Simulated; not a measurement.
# Na2O7Rh2CaCo, a composed functional: a self-consistent calculation at fixed positions

Program: an electronic-structure code (development build), plane waves with its own PAW datasets. The cell is a stack of two films. It was generated, and needn't be a real material.

## Input

Lengths are in Å, energies in eV and positions fractional. Keys for the starting density, mixing and convergence are left out.

```yaml
crystal:
  lattice:
    - [3.399872, 0.072949, 0.10576]
    - [-0.844733, -3.184054, 0.013658]
    - [0.396203, -0.150853, 12.968161]
  atoms:
    - { symbol: Na, position: [0.662551, 0.240042, 0.054841] }
    - { symbol: Na, position: [0.003053, 0.868264, 0.357468] }
    - { symbol: O, position: [0.683054, 0.217922, 0.259328] }
    - { symbol: O, position: [0.98612, 0.90273, 0.587674] }
    - { symbol: O, position: [0.961954, 0.88375, 0.144647] }
    - { symbol: O, position: [0.316434, 0.567554, 0.457062] }
    - { symbol: Rh, position: [0.330061, 0.570582, 0.204438], spin: 1.0 }
    - { symbol: Rh, position: [0.700988, 0.240341, 0.516107], spin: 1.0 }
    - { symbol: Ca, position: [0.515553, 0.386404, 0.717644] }
    - { symbol: O, position: [0.978279, 0.83475, 0.730172] }
    - { symbol: O, position: [0.997126, 0.357687, 0.912331] }
    - { symbol: O, position: [0.479198, 0.845822, 0.902366] }
    - { symbol: Co, position: [0.010972, 0.846547, 0.912241], spin: 3.0 }
kpoints:
  mp_grid: { grid: [6, 6, 2], shift: [0.5, 0.0, 0.0] }
magnetization:
  spin_polarized: true
scf:
  occupations: { method: gaussian, width: 0.0654 }
hamiltonian:
  pseudopotentials: { kind: paw }
  xc:
    exchange: { pbe: { weight: 1.0, kappa: 0.53, mu: 0.1432 } }
    correlation: pbesol
basis:
  ecutwfc: 420
```

## Result

- Free energy: -26475.4366 eV per cell, -2036.5720 eV per atom (its zero depends on the PAW datasets)
- Energy extrapolated to zero smearing: -26475.4303 eV per cell
- Valence electrons: 121
- k-points at the start of the run: 36
- Spin: collinear
- Total spin moment of the cell: about 2.4 μB

Electrons near each atom are the smooth valence density's integral over a sphere (radii in Å: Na 1.40, O 0.95, Rh 1.40, Ca 1.40, Co 1.39). The spheres may overlap, only waves up to 11 Å⁻¹ are summed, and the values aren't ionic charges. The spin moments are the program's own, from other spheres that don't overlap.

| Atom | Electrons | Spin moment, μB |
|---|---|---|
| Na 1 | 8.84 | 0.00 |
| Na 2 | 8.73 | 0.00 |
| O 3 | 5.55 | 0.04 |
| O 4 | 5.51 | -0.06 |
| O 5 | 5.56 | 0.07 |
| O 6 | 5.54 | -0.01 |
| Rh 7 | 16.30 | 0.06 |
| Rh 8 | 16.31 | -0.02 |
| Ca 9 | 9.16 | 0.00 |
| O 10 | 5.66 | 0.04 |
| O 11 | 5.93 | 0.34 |
| O 12 | 5.84 | 0.35 |
| Co 13 | 19.79 | 1.24 |

Long-wave Fourier components of the smooth valence density, as its integral over the cell times exp(-iG·r), in electrons:

| h k l | d, Å | Re | Im |
|---|---|---|---|
| 0 0 1 | 12.946 | 4.94 | -2.58 |
| 0 0 2 | 6.473 | 5.24 | 4.21 |
| 0 0 3 | 4.316 | -16.0 | 20.8 |
| 1 0 0 | 3.262 | 11.3 | 7.90 |
| 0 0 4 | 3.237 | 4.25 | 21.1 |
| 1 0 1 | 3.214 | 1.44 | 2.15 |
| 0 1 0 | 3.164 | 4.40 | 5.73 |
| 1 0 -1 | 3.115 | 11.9 | -11.9 |
| 0 1 1 | 3.092 | 1.88 | 17.0 |
| 0 1 -1 | 3.056 | 4.98 | 2.94 |
| 1 0 2 | 2.994 | 10.5 | 28.0 |
| 0 1 2 | 2.872 | -5.08 | -1.78 |
| 1 0 -2 | 2.839 | -0.21 | -2.22 |
| 0 1 -2 | 2.815 | 22.2 | -17.7 |

This state isn't known to be the ground state.
